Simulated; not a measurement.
# Ca2Al2F8O4, r2SCAN: a self-consistent calculation at fixed positions

Program: an electronic-structure code (development build), plane waves with its own PAW datasets. The cell is strained, with displaced atoms. It was generated, and needn't be a real material.

## Input

Lengths are in Å, energies in eV and positions fractional. Keys for the starting density, mixing and convergence are left out.

```yaml
crystal:
  lattice:
    - [4.93977, 1.6e-05, -0.000522]
    - [-2.33684, 6.395488, -0.001536]
    - [-0.591882, -1.650446, 6.753302]
  atoms:
    - { symbol: Ca, position: [0.356114, 0.373335, 0.230087] }
    - { symbol: Ca, position: [0.660412, 0.612754, 0.777736] }
    - { symbol: Al, position: [0.00534, 0.836278, 0.340388] }
    - { symbol: Al, position: [0.998842, 0.1751, 0.673279] }
    - { symbol: F, position: [0.202825, 0.686671, 0.292145] }
    - { symbol: F, position: [0.768538, 0.317781, 0.726302] }
    - { symbol: F, position: [0.186393, 0.009984, 0.201277] }
    - { symbol: F, position: [0.797673, 0.984309, 0.779085] }
    - { symbol: F, position: [0.72691, 0.660679, 0.127771] }
    - { symbol: F, position: [0.26828, 0.315125, 0.889161] }
    - { symbol: F, position: [0.215989, 0.360041, 0.524276] }
    - { symbol: F, position: [0.773543, 0.628139, 0.453193] }
    - { symbol: O, position: [0.784494, 0.234037, 0.139283] }
    - { symbol: O, position: [0.201476, 0.746964, 0.844446] }
    - { symbol: O, position: [0.207875, 0.999939, 0.590532] }
    - { symbol: O, position: [0.771008, 0.994702, 0.407607] }
kpoints:
  mp_grid: { grid: [4, 3, 3], shift: [0.0, 0.5, 0.5] }
magnetization:
  spin_polarized: false
scf:
  occupations: { method: fermi_dirac }
  lower_state_search: "off"
hamiltonian:
  pseudopotentials: { kind: paw }
  xc: r2scan
basis:
  ecutwfc: 500
```

## Result

- Free energy: -13480.7393 eV per cell, -842.5462 eV per atom (its zero depends on the PAW datasets)
- Energy extrapolated to zero smearing: -13480.4730 eV per cell
- Valence electrons: 106
- k-points at the start of the run: 19
- Spin: not polarised

Electrons near each atom are the smooth valence density's integral over a sphere (radii in Å: Ca 1.40, Al 1.40, F 0.96, O 0.95). The spheres may overlap, only waves up to 11 Å⁻¹ are summed, and the values aren't ionic charges.

| Atom | Electrons |
|---|---|
| Ca 1 | 8.42 |
| Ca 2 | 8.38 |
| Al 3 | 5.25 |
| Al 4 | 4.78 |
| F 5 | 6.80 |
| F 6 | 6.79 |
| F 7 | 6.77 |
| F 8 | 6.78 |
| F 9 | 6.79 |
| F 10 | 6.80 |
| F 11 | 6.77 |
| F 12 | 6.78 |
| O 13 | 5.14 |
| O 14 | 5.16 |
| O 15 | 5.48 |
| O 16 | 5.42 |

Long-wave Fourier components of the smooth valence density, as its integral over the cell times exp(-iG·r), in electrons:

| h k l | d, Å | Re | Im |
|---|---|---|---|
| 0 0 1 | 6.753 | -4.93 | -0.82 |
| 0 1 0 | 6.212 | -5.68 | -0.82 |
| 0 1 -1 | 5.234 | -7.06 | -1.96 |
| 1 0 0 | 4.577 | 6.45 | 1.13 |
| 1 -1 0 | 4.575 | 20.3 | -3.03 |
| 1 0 -1 | 4.115 | 4.85 | 0.39 |
| 0 1 1 | 4.111 | 1.68 | -0.88 |
| 1 -1 1 | 3.807 | -5.43 | -2.35 |
| 1 -1 -1 | 3.768 | 3.36 | 0.32 |
| 1 0 1 | 3.529 | -14.1 | 0.30 |
| 0 0 2 | 3.376 | -20.6 | 1.78 |
| 0 1 -2 | 3.316 | 9.18 | 1.01 |
| 1 1 -1 | 3.170 | -0.64 | -1.69 |
| 1 1 0 | 3.170 | 2.41 | 0.37 |

This state isn't known to be the ground state.
